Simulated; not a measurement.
# Na4Li2Cl9, r2SCAN: a self-consistent calculation at fixed positions

Program: an electronic-structure code (development build), plane waves with its own PAW datasets. The cell is a crystal's, with a point defect. It was generated, and needn't be a real material.

## Input

Lengths are in Å, energies in eV and positions fractional. Keys for the starting density, mixing and convergence are left out.

```yaml
crystal:
  lattice:
    - [7.474045, 0.084024, -0.076725]
    - [0.105687, 6.535944, -0.032206]
    - [-0.170724, -0.070033, 7.71387]
  atoms:
    - { symbol: Na, position: [0.492834, 0.00252, 0.179937] }
    - { symbol: Na, position: [0.029036, 0.491958, 0.459966] }
    - { symbol: Na, position: [0.567487, 0.031719, 0.70389] }
    - { symbol: Na, position: [0.909439, 0.527791, 0.929018] }
    - { symbol: Li, position: [0.361813, 0.58336, 0.905573] }
    - { symbol: Li, position: [0.101571, 0.05284, 0.821669] }
    - { symbol: Cl, position: [0.517335, 0.4967, 0.455085] }
    - { symbol: Cl, position: [0.004588, 0.976566, 0.162894] }
    - { symbol: Cl, position: [0.153166, 0.729799, 0.722061] }
    - { symbol: Cl, position: [0.877554, 0.241549, 0.700176] }
    - { symbol: Cl, position: [0.696663, 0.758471, 0.436578] }
    - { symbol: Cl, position: [0.328045, 0.207212, 0.449929] }
    - { symbol: Cl, position: [0.172311, 0.679642, 0.169752] }
    - { symbol: Cl, position: [0.82606, 0.251461, 0.182598] }
    - { symbol: Cl, position: [0.619457, 0.757112, 0.933284] }
kpoints:
  mp_grid: { grid: [3, 3, 3], shift: [0.5, 0.5, 0.0] }
magnetization:
  spin_polarized: false
scf:
  occupations: { method: cold, width: 0.2846 }
  lower_state_search: "off"
hamiltonian:
  pseudopotentials: { kind: paw }
  xc: r2scan
basis:
  ecutwfc: 500
```

## Result

- Free energy: -16136.5794 eV per cell, -1075.7720 eV per atom (its zero depends on the PAW datasets)
- Energy extrapolated to zero smearing: -16136.5281 eV per cell
- Valence electrons: 105
- k-points at the start of the run: 14
- Spin: not polarised

Electrons near each atom are the smooth valence density's integral over a sphere (radii in Å: Na 1.40, Li 1.40, Cl 1.28). The spheres may overlap, only waves up to 11 Å⁻¹ are summed, and the values aren't ionic charges.

| Atom | Electrons |
|---|---|
| Na 1 | 8.19 |
| Na 2 | 8.21 |
| Na 3 | 8.24 |
| Na 4 | 8.31 |
| Li 5 | 2.76 |
| Li 6 | 2.75 |
| Cl 7 | 6.18 |
| Cl 8 | 6.24 |
| Cl 9 | 6.28 |
| Cl 10 | 6.27 |
| Cl 11 | 6.22 |
| Cl 12 | 6.21 |
| Cl 13 | 6.25 |
| Cl 14 | 6.24 |
| Cl 15 | 6.29 |

Long-wave Fourier components of the smooth valence density, as its integral over the cell times exp(-iG·r), in electrons:

| h k l | d, Å | Re | Im |
|---|---|---|---|
| 0 0 1 | 7.711 | -2.55 | -2.29 |
| 1 0 0 | 7.468 | 4.24 | 7.12 |
| 0 1 0 | 6.534 | -0.86 | 6.36 |
| 1 0 -1 | 5.453 | 9.66 | 3.05 |
| 1 0 1 | 5.281 | 2.60 | 5.37 |
| 0 1 -1 | 5.019 | 7.78 | 11.4 |
| 1 1 0 | 4.985 | -12.6 | -1.16 |
| 0 1 1 | 4.952 | 5.02 | 7.21 |
| 1 -1 0 | 4.853 | -21.5 | 4.23 |
| 1 1 -1 | 4.248 | 5.52 | -5.02 |
| 1 -1 -1 | 4.128 | -4.76 | 4.90 |
| 1 1 1 | 4.127 | 7.95 | -6.73 |
| 1 -1 1 | 4.087 | -9.34 | -5.03 |
| 0 0 2 | 3.856 | -2.18 | -0.92 |

This state isn't known to be the ground state.
